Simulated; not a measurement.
# Pd4Se8, r2SCAN: a self-consistent calculation at fixed positions

Program: an electronic-structure code (development build), plane waves with its own PAW datasets. The cell is a known structure type with other elements put in, at an estimated volume. It was generated, and needn't be a real material.

## Input

Lengths are in Å, energies in eV and positions fractional. Keys for the starting density, mixing and convergence are left out.

```yaml
crystal:
  lattice:
    - [5.712686, 0.0, 0.0]
    - [0.0, 5.712686, 0.0]
    - [0.0, 0.0, 5.712686]
  atoms:
    - { symbol: Pd, position: [0.0, 0.0, 0.0] }
    - { symbol: Pd, position: [0.5, 0.0, 0.5] }
    - { symbol: Pd, position: [0.5, 0.5, 0.0] }
    - { symbol: Pd, position: [0.0, 0.5, 0.5] }
    - { symbol: Se, position: [0.3849, 0.3849, 0.3849] }
    - { symbol: Se, position: [0.1151, 0.6151, 0.8849] }
    - { symbol: Se, position: [0.8849, 0.1151, 0.6151] }
    - { symbol: Se, position: [0.6151, 0.8849, 0.1151] }
    - { symbol: Se, position: [0.6151, 0.6151, 0.6151] }
    - { symbol: Se, position: [0.8849, 0.3849, 0.1151] }
    - { symbol: Se, position: [0.1151, 0.8849, 0.3849] }
    - { symbol: Se, position: [0.3849, 0.1151, 0.8849] }
kpoints:
  mp_grid: { grid: [3, 3, 3], shift: [0.0, 0.0, 0.0] }
magnetization:
  spin_polarized: false
scf:
  occupations: { method: fermi_dirac, width: 0.0492 }
  lower_state_search: "off"
hamiltonian:
  pseudopotentials: { kind: paw }
  xc: r2scan
basis:
  ecutwfc: 500
```

## Result

- Free energy: -71765.0235 eV per cell, -5980.4186 eV per atom (its zero depends on the PAW datasets)
- Energy extrapolated to zero smearing: -71764.9915 eV per cell
- Valence electrons: 200
- k-points at the start of the run: 4
- Spin: not polarised

Electrons near each atom are the smooth valence density's integral over a sphere (radii in Å: Pd 1.40, Se 1.40). The spheres may overlap, only waves up to 11 Å⁻¹ are summed, and the values aren't ionic charges.

| Atom | Electrons |
|---|---|
| Pd 1 | 17.96 |
| Pd 2 | 17.96 |
| Pd 3 | 17.96 |
| Pd 4 | 17.96 |
| Se 5 | 15.52 |
| Se 6 | 15.52 |
| Se 7 | 15.52 |
| Se 8 | 15.52 |
| Se 9 | 15.52 |
| Se 10 | 15.52 |
| Se 11 | 15.52 |
| Se 12 | 15.52 |

Long-wave Fourier components of the smooth valence density, as the integral over the cell of the density times exp(-iG·r), in electrons:

| h k l | d, Å | Re | Im |
|---|---|---|---|
| 1 1 1 | 3.298 | 11.3 | 0.00 |
| 1 1 -1 | 3.298 | 11.3 | 0.00 |
| 1 -1 1 | 3.298 | 11.3 | 0.00 |
| 1 -1 -1 | 3.298 | 11.3 | 0.00 |
| 0 0 2 | 2.856 | 55.2 | 0.00 |
| 0 2 0 | 2.856 | 55.2 | 0.00 |
| 2 0 0 | 2.856 | 55.2 | 0.00 |
| 0 2 1 | 2.555 | 51.0 | 0.00 |
| 0 2 -1 | 2.555 | -51.0 | 0.00 |
| 1 0 2 | 2.555 | 51.0 | 0.00 |
| 1 0 -2 | 2.555 | -51.0 | 0.00 |
| 2 1 0 | 2.555 | 51.0 | 0.00 |
| 2 -1 0 | 2.555 | -51.0 | 0.00 |
| 1 2 1 | 2.332 | -35.5 | 0.00 |

This state isn't known to be the ground state.
